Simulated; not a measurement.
# Pd4Ce2In2, PBE +U: a self-consistent calculation at fixed positions

Program: an electronic-structure code (development build), plane waves with its own PAW datasets. The cell matches entry 1528222 of the Crystallography Open Database, at 0.995 times its volume per atom.

## Input

Lengths are in Å, energies in eV and positions fractional. Keys for the starting density, mixing and convergence are left out.

```yaml
crystal:
  lattice:
    - [4.61963274, 0.0, 0.0]
    - [-2.30981637, 4.00071656, 0.0]
    - [0.0, 0.0, 9.18245853]
  atoms:
    - { symbol: Pd, position: [0.3333, 0.6667, 0.5775], spin: 1.0 }
    - { symbol: Pd, position: [0.6666, 0.3333, 0.0775], spin: -1.0 }
    - { symbol: Pd, position: [0.3333, 0.6667, 0.9225], spin: 1.0 }
    - { symbol: Pd, position: [0.6667, 0.3334, 0.4225], spin: -1.0 }
    - { symbol: Ce, position: [0.3333, 0.6667, 0.25], spin: 1.0 }
    - { symbol: Ce, position: [0.6666, 0.3333, 0.75], spin: -1.0 }
    - { symbol: In, position: [0.0, 0.0, 0.0], spin: 0.0 }
    - { symbol: In, position: [0.0, 0.0, 0.5], spin: 0.0 }
kpoints:
  mp_grid: { grid: [5, 5, 2], shift: [0.0, 0.0, 0.5] }
magnetization:
  spin_polarized: true
scf:
  occupations: { method: fermi_dirac }
hamiltonian:
  pseudopotentials: { kind: paw }
  xc: pbe
  hubbard:
    projectors: all-electron-ortho-atomic
    sites: [{ species: Ce, l: f, u: 7.72, j: 0.48 }]
basis:
  ecutwfc: 420
```

## Result

- Free energy: -52242.7903 eV per cell, -6530.3488 eV per atom (its zero depends on the PAW datasets)
- Energy extrapolated to zero smearing: -52242.7481 eV per cell
- Valence electrons: 122
- k-points at the start of the run: 25
- Spin: collinear
- Total spin moment of the cell: about 0.0 μB

Electrons near each atom are the smooth valence density's integral over a sphere (radii in Å: Pd 1.40, Ce 1.40, In 1.40). The spheres may overlap, only waves up to 11 Å⁻¹ are summed, and the values aren't ionic charges. The spin moments are the program's own, from other spheres that don't overlap.

| Atom | Electrons | Spin moment, μB |
|---|---|---|
| Pd 1 | 17.36 | 0.00 |
| Pd 2 | 17.36 | 0.00 |
| Pd 3 | 17.36 | 0.00 |
| Pd 4 | 17.36 | 0.00 |
| Ce 5 | 9.32 | 0.99 |
| Ce 6 | 9.32 | -0.99 |
| In 7 | 11.62 | 0.00 |
| In 8 | 11.62 | 0.00 |

Long-wave Fourier components of the smooth valence density, as its integral over the cell times exp(-iG·r), in electrons:

| h k l | d, Å | Re | Im |
|---|---|---|---|
| 0 0 2 | 4.591 | 38.1 | 0.00 |
| 1 0 0 | 4.001 | -16.1 | -0.01 |
| 1 -1 0 | 4.001 | -16.1 | -0.01 |
| 0 1 0 | 4.001 | -16.1 | 0.00 |
| 1 0 1 | 3.668 | 11.1 | 0.00 |
| 1 0 -1 | 3.668 | -11.1 | 0.00 |
| 1 -1 1 | 3.668 | -11.1 | 0.00 |
| 1 -1 -1 | 3.668 | 11.1 | 0.00 |
| 0 1 1 | 3.668 | -11.1 | 0.00 |
| 0 1 -1 | 3.668 | 11.1 | -0.01 |
| 1 0 2 | 3.016 | 6.61 | 0.00 |
| 1 0 -2 | 3.016 | 6.63 | -0.01 |
| 1 -1 2 | 3.016 | 6.63 | 0.00 |
| 1 -1 -2 | 3.016 | 6.61 | 0.00 |

This state isn't known to be the ground state. An open f shell has many self-consistent states, and a run often ends in a higher one.
